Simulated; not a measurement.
# TlSi, PBE: a self-consistent calculation at fixed positions

Program: an electronic-structure code (development build), plane waves with its own PAW datasets. The cell is a known structure type with other elements put in, at an estimated volume. It was generated, and needn't be a real material.

## Input

Lengths are in Å, energies in eV and positions fractional. Keys for the starting density, mixing and convergence are left out.

```yaml
crystal:
  lattice:
    - [4.292152, 0.0, 0.0]
    - [0.0, 4.292152, 0.0]
    - [0.0, 0.0, 4.292152]
  atoms:
    - { symbol: Tl, position: [0.0, 0.0, 0.0] }
    - { symbol: Si, position: [0.5, 0.5, 0.5] }
kpoints:
  mp_grid: { grid: [4, 4, 4], shift: [0.5, 0.5, 0.5] }
magnetization:
  spin_polarized: false
scf:
  occupations: { method: fermi_dirac }
  lower_state_search: "off"
hamiltonian:
  pseudopotentials: { kind: paw }
  xc: pbe
basis:
  ecutwfc: 420
```

## Result

- Free energy: -12077.5349 eV per cell, -6038.7675 eV per atom (its zero depends on the PAW datasets)
- Energy extrapolated to zero smearing: -12077.5075 eV per cell
- Valence electrons: 17
- k-points at the start of the run: 4
- Spin: not polarised

Electrons near each atom are the smooth valence density's integral over a sphere (radii in Å: Tl 1.40, Si 1.40). The spheres may overlap, only waves up to 11 Å⁻¹ are summed, and the values aren't ionic charges.

| Atom | Electrons |
|---|---|
| Tl 1 | 11.11 |
| Si 2 | 2.55 |

Long-wave Fourier components of the smooth valence density, as its integral over the cell times exp(-iG·r), in electrons:

| h k l | d, Å | Re | Im |
|---|---|---|---|
| 0 0 1 | 4.292 | 7.22 | 0.00 |
| 0 1 0 | 4.292 | 7.22 | 0.00 |
| 1 0 0 | 4.292 | 7.22 | 0.00 |
| 0 1 1 | 3.035 | 7.92 | 0.00 |
| 0 1 -1 | 3.035 | 7.92 | 0.00 |
| 1 0 1 | 3.035 | 7.92 | 0.00 |
| 1 0 -1 | 3.035 | 7.92 | 0.00 |
| 1 1 0 | 3.035 | 7.92 | 0.00 |
| 1 -1 0 | 3.035 | 7.92 | 0.00 |
| 1 1 1 | 2.478 | 5.07 | 0.00 |
| 1 1 -1 | 2.478 | 5.07 | 0.00 |
| 1 -1 1 | 2.478 | 5.07 | 0.00 |
| 1 -1 -1 | 2.478 | 5.07 | 0.00 |
| 0 0 2 | 2.146 | 4.54 | 0.00 |

This state isn't known to be the ground state.
